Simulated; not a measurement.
# Li2Cs4F12Ga2, r2SCAN: a self-consistent calculation at fixed positions

Program: an electronic-structure code (development build), plane waves with its own PAW datasets. The cell is a slab in vacuum. It was generated, and needn't be a real material.

## Input

Lengths are in Å, energies in eV and positions fractional. Keys for the starting density, mixing and convergence are left out.

```yaml
crystal:
  lattice:
    - [6.375563, 0.0, 0.0]
    - [-0.006889, -5.178377, 0.0]
    - [0.0, 0.0, 26.18799537]
  atoms:
    - { symbol: Li, position: [0.245418, 0.500283, 0.39127477] }
    - { symbol: Li, position: [0.763641, 0.510609, 0.60266038] }
    - { symbol: Cs, position: [0.742744, 0.259105, 0.46467838] }
    - { symbol: Cs, position: [0.249925, 0.256545, 0.6754238] }
    - { symbol: Cs, position: [0.761622, 0.732266, 0.3245762] }
    - { symbol: Cs, position: [0.251099, 0.723915, 0.533489] }
    - { symbol: F, position: [0.454281, 0.757269, 0.42511788] }
    - { symbol: F, position: [0.970351, 0.757058, 0.6344247] }
    - { symbol: F, position: [0.045789, 0.769162, 0.42071635] }
    - { symbol: F, position: [0.543953, 0.759155, 0.6366092] }
    - { symbol: F, position: [0.247639, 0.755789, 0.33550461] }
    - { symbol: F, position: [0.751993, 0.770472, 0.54490458] }
    - { symbol: F, position: [0.460305, 0.225178, 0.36357487] }
    - { symbol: F, position: [0.972543, 0.23149, 0.57336665] }
    - { symbol: F, position: [0.034659, 0.224887, 0.36375008] }
    - { symbol: F, position: [0.545506, 0.235122, 0.57486069] }
    - { symbol: F, position: [0.255648, 0.222877, 0.4509201] }
    - { symbol: F, position: [0.753745, 0.239217, 0.66019736] }
    - { symbol: Ga, position: [0.253471, 0.997332, 0.39387103] }
    - { symbol: Ga, position: [0.747648, 0.986381, 0.6078847] }
kpoints:
  mp_grid: { grid: [3, 4, 1], shift: [0.5, 0.5, 0.0] }
magnetization:
  spin_polarized: false
scf:
  occupations: { method: fermi_dirac }
  lower_state_search: "off"
hamiltonian:
  pseudopotentials: { kind: paw }
  xc: r2scan
efield:
  axis: 3
  dipole_correction: true
  amplitude: -0.167
basis:
  ecutwfc: 500
```

## Result

- Free energy: -40476.7278 eV per cell, -2023.8364 eV per atom (its zero depends on the PAW datasets)
- Energy extrapolated to zero smearing: -40476.7278 eV per cell
- Valence electrons: 152
- k-points at the start of the run: 6
- Spin: not polarised

Electrons near each atom are the smooth valence density's integral over a sphere (radii in Å: Li 1.40, Cs 1.40, F 0.96, Ga 1.40). The spheres may overlap, only waves up to 11 Å⁻¹ are summed, and the values aren't ionic charges.

| Atom | Electrons |
|---|---|
| Li 1 | 3.38 |
| Li 2 | 3.33 |
| Cs 3 | 6.67 |
| Cs 4 | 6.66 |
| Cs 5 | 6.67 |
| Cs 6 | 6.67 |
| F 7 | 6.73 |
| F 8 | 6.73 |
| F 9 | 6.75 |
| F 10 | 6.73 |
| F 11 | 6.73 |
| F 12 | 6.72 |
| F 13 | 6.73 |
| F 14 | 6.71 |
| F 15 | 6.73 |
| F 16 | 6.72 |
| F 17 | 6.75 |
| F 18 | 6.74 |
| Ga 19 | 12.88 |
| Ga 20 | 12.62 |

Long-wave Fourier components of the smooth valence density, as its integral over the cell times exp(-iG·r), in electrons:

| h k l | d, Å | Re | Im |
|---|---|---|---|
| 0 0 1 | 26.188 | -114 | -0.63 |
| 0 0 2 | 13.094 | 30.1 | 0.58 |
| 0 0 3 | 8.729 | 39.8 | 0.04 |
| 0 0 4 | 6.547 | -58.3 | -0.50 |
| 1 0 0 | 6.376 | 0.49 | -0.87 |
| 1 0 1 | 6.195 | -26.2 | 0.33 |
| 1 0 -1 | 6.195 | 26.0 | 0.73 |
| 1 0 2 | 5.732 | 41.3 | -0.07 |
| 1 0 -2 | 5.732 | -42.8 | 0.27 |
| 0 0 5 | 5.238 | 35.6 | 0.41 |
| 0 1 0 | 5.178 | 22.8 | 1.33 |
| 1 0 3 | 5.149 | -38.5 | 0.64 |
| 1 0 -3 | 5.149 | 41.0 | -1.40 |
| 0 1 1 | 5.080 | -10.9 | -1.39 |

This state isn't known to be the ground state.
